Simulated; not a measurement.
# Br2Ba2O2Fe, r2SCAN: a self-consistent calculation at fixed positions

Program: an electronic-structure code (development build), plane waves with its own PAW datasets. The cell is a known structure type with other elements put in, at an estimated volume. It was generated, and needn't be a real material.

## Input

Lengths are in Å, energies in eV and positions fractional. Keys for the starting density, mixing and convergence are left out.

```yaml
crystal:
  lattice:
    - [0.0, 4.51020977, 0.0]
    - [4.51020977, 0.0, 0.0]
    - [2.25510538, 2.25510538, -7.65133102]
  atoms:
    - { symbol: Br, position: [0.75, 0.25, 0.5] }
    - { symbol: Br, position: [0.25, 0.75, 0.5] }
    - { symbol: Ba, position: [0.3652, 0.3652, 0.2696] }
    - { symbol: Ba, position: [0.6348, 0.6348, 0.7304] }
    - { symbol: O, position: [0.5, 0.0, 0.0] }
    - { symbol: O, position: [0.0, 0.5, 0.0] }
    - { symbol: Fe, position: [0.0, 0.0, 0.0] }
kpoints:
  mp_grid: { grid: [4, 4, 3], shift: [0.0, 0.0, 0.5] }
magnetization:
  spin_polarized: false
scf:
  occupations: { method: gaussian, width: 0.0737 }
  lower_state_search: "off"
hamiltonian:
  pseudopotentials: { kind: paw }
  xc: r2scan
basis:
  ecutwfc: 500
```

## Result

- Free energy: -23140.5114 eV per cell, -3305.7873 eV per atom (its zero depends on the PAW datasets)
- Energy extrapolated to zero smearing: -23140.4944 eV per cell
- Valence electrons: 62
- k-points at the start of the run: 17
- Spin: not polarised

Electrons near each atom are the smooth valence density's integral over a sphere (radii in Å: Br 1.40, Ba 1.40, O 0.95, Fe 1.40). The spheres may overlap, only waves up to 11 Å⁻¹ are summed, and the values aren't ionic charges.

| Atom | Electrons |
|---|---|
| Br 1 | 6.42 |
| Br 2 | 6.42 |
| Ba 3 | 7.47 |
| Ba 4 | 7.47 |
| O 5 | 5.49 |
| O 6 | 5.49 |
| Fe 7 | 14.97 |

Long-wave Fourier components of the smooth valence density, as its integral over the cell times exp(-iG·r), in electrons:

| h k l | d, Å | Re | Im |
|---|---|---|---|
| 0 0 1 | 7.651 | 12.4 | 0.00 |
| 0 1 0 | 4.326 | 5.69 | 0.00 |
| 0 1 1 | 4.326 | 5.69 | 0.00 |
| 1 0 0 | 4.326 | 5.69 | 0.00 |
| 1 0 1 | 4.326 | 5.69 | 0.00 |
| 0 0 2 | 3.826 | 21.8 | 0.00 |
| 0 1 2 | 3.379 | 18.9 | 0.00 |
| 0 1 -1 | 3.379 | 18.9 | 0.00 |
| 1 0 2 | 3.379 | 18.9 | 0.00 |
| 1 0 -1 | 3.379 | 18.9 | 0.00 |
| 1 1 1 | 3.189 | 3.44 | 0.00 |
| 1 -1 0 | 3.189 | 3.44 | 0.00 |
| 1 1 0 | 2.944 | 7.17 | 0.00 |
| 1 1 2 | 2.944 | 7.17 | 0.00 |

This state isn't known to be the ground state.
